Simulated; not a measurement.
# BaCoO3, a composed functional: a self-consistent calculation at fixed positions

Program: an electronic-structure code (development build), plane waves with its own PAW datasets. The cell is a known structure type with other elements put in, at an estimated volume. It was generated, and needn't be a real material.

## Input

Lengths are in Å, energies in eV and positions fractional. Keys for the starting density, mixing and convergence are left out.

```yaml
crystal:
  lattice:
    - [3.88119278, 0.0, 0.0]
    - [0.0, 3.88119278, 0.0]
    - [0.0, 0.0, 3.88119278]
  atoms:
    - { symbol: Ba, position: [0.0, 0.0, 0.0] }
    - { symbol: Co, position: [0.5, 0.5, 0.5] }
    - { symbol: O, position: [0.0, 0.5, 0.5] }
    - { symbol: O, position: [0.5, 0.0, 0.5] }
    - { symbol: O, position: [0.5, 0.5, 0.0] }
kpoints:
  mp_grid: { grid: [5, 5, 5], shift: [0.5, 0.5, 0.5] }
magnetization:
  spin_polarized: false
scf:
  occupations: { method: cold, width: 0.0522 }
  lower_state_search: "off"
hamiltonian:
  pseudopotentials: { kind: paw }
  xc: { exchange: { rpbe: 0.69, b88: 0.31 }, correlation: lyp }
basis:
  ecutwfc: 420
```

## Result

- Free energy: -12800.3073 eV per cell, -2560.0615 eV per atom (its zero depends on the PAW datasets)
- Energy extrapolated to zero smearing: -12800.3054 eV per cell
- Valence electrons: 45
- k-points at the start of the run: 10
- Spin: not polarised

Electrons near each atom are the smooth valence density's integral over a sphere (radii in Å: Ba 1.40, Co 1.39, O 0.95). The spheres may overlap, only waves up to 11 Å⁻¹ are summed, and the values aren't ionic charges.

| Atom | Electrons |
|---|---|
| Ba 1 | 7.50 |
| Co 2 | 17.50 |
| O 3 | 5.65 |
| O 4 | 5.65 |
| O 5 | 5.65 |

Long-wave Fourier components of the smooth valence density, as the integral over the cell of the density times exp(-iG·r), in electrons:

| h k l | d, Å | Re | Im |
|---|---|---|---|
| 0 0 1 | 3.881 | -13.7 | 0.00 |
| 0 1 0 | 3.881 | -13.7 | 0.00 |
| 1 0 0 | 3.881 | -13.7 | 0.00 |
| 0 1 1 | 2.744 | 10.5 | 0.00 |
| 0 1 -1 | 2.744 | 10.5 | 0.00 |
| 1 0 1 | 2.744 | 10.5 | 0.00 |
| 1 0 -1 | 2.744 | 10.5 | 0.00 |
| 1 1 0 | 2.744 | 10.5 | 0.00 |
| 1 -1 0 | 2.744 | 10.5 | 0.00 |
| 1 1 1 | 2.241 | 1.66 | 0.00 |
| 1 1 -1 | 2.241 | 1.66 | 0.00 |
| 1 -1 1 | 2.241 | 1.66 | 0.00 |
| 1 -1 -1 | 2.241 | 1.66 | 0.00 |
| 0 0 2 | 1.941 | 18.7 | 0.00 |

This state isn't known to be the ground state. Spin polarisation was switched off, and a magnetic state may lie much lower.
